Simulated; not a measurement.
# Si4Re4La2, r2SCAN: a self-consistent calculation at fixed positions

Program: an electronic-structure code (development build), plane waves with its own PAW datasets. The cell is strained, with displaced atoms. It was generated, and needn't be a real material.

## Input

Lengths are in Å, energies in eV and positions fractional. Keys for the starting density, mixing and convergence are left out.

```yaml
crystal:
  lattice:
    - [-0.013739, 4.026947, 0.111944]
    - [4.259012, -0.014039, -0.012413]
    - [2.153463, 1.722379, -10.33603]
  atoms:
    - { symbol: Si, position: [0.616124, 0.357016, 0.288624] }
    - { symbol: Si, position: [0.388081, 0.654633, 0.711155] }
    - { symbol: Re, position: [0.96115, 0.713856, 0.577468] }
    - { symbol: Re, position: [0.042562, 0.26541, 0.426747] }
    - { symbol: Re, position: [0.463502, 0.195297, 0.580902] }
    - { symbol: Re, position: [0.534393, 0.787633, 0.420906] }
    - { symbol: La, position: [0.172171, 0.92908, 0.168136] }
    - { symbol: La, position: [0.824079, 0.059517, 0.833519] }
    - { symbol: Si, position: [0.724434, 0.469307, 0.06564] }
    - { symbol: Si, position: [0.279937, 0.525834, 0.933282] }
kpoints:
  mp_grid: { grid: [5, 4, 2], shift: [0.5, 0.5, 0.5] }
magnetization:
  spin_polarized: false
scf:
  occupations: { method: cold, width: 0.1841 }
  lower_state_search: "off"
hamiltonian:
  pseudopotentials: { kind: paw }
  xc: r2scan
basis:
  ecutwfc: 500
```

## Result

- Free energy: -58613.7337 eV per cell, -5861.3734 eV per atom (its zero depends on the PAW datasets)
- Energy extrapolated to zero smearing: -58613.7298 eV per cell
- Valence electrons: 98
- k-points at the start of the run: 20
- Spin: not polarised

Electrons near each atom are the smooth valence density's integral over a sphere (radii in Å: Si 1.40, Re 1.40, La 1.40). The spheres may overlap, only waves up to 11 Å⁻¹ are summed, and the values aren't ionic charges.

| Atom | Electrons |
|---|---|
| Si 1 | 3.98 |
| Si 2 | 4.07 |
| Re 3 | 14.04 |
| Re 4 | 14.03 |
| Re 5 | 13.99 |
| Re 6 | 13.95 |
| La 7 | 8.30 |
| La 8 | 8.31 |
| Si 9 | 3.62 |
| Si 10 | 3.62 |

Long-wave Fourier components of the smooth valence density, as its integral over the cell times exp(-iG·r), in electrons:

| h k l | d, Å | Re | Im |
|---|---|---|---|
| 0 0 1 | 10.374 | -35.4 | 0.45 |
| 0 0 2 | 5.187 | 18.3 | -0.42 |
| 0 1 1 | 4.176 | 1.24 | 0.20 |
| 0 1 0 | 4.167 | 7.67 | 0.56 |
| 1 0 0 | 3.990 | 1.63 | -0.26 |
| 1 0 1 | 3.909 | -2.56 | 0.44 |
| 0 1 2 | 3.635 | 0.06 | -0.22 |
| 0 1 -1 | 3.617 | -0.85 | -0.03 |
| 1 0 -1 | 3.563 | 6.99 | 0.39 |
| 0 0 3 | 3.458 | -10.9 | 0.30 |
| 1 0 2 | 3.397 | -5.57 | -0.53 |
| 0 1 3 | 2.980 | -8.04 | 0.00 |
| 1 0 -2 | 2.971 | 4.82 | 0.09 |
| 0 1 -2 | 2.964 | -5.95 | -0.63 |

This state isn't known to be the ground state.
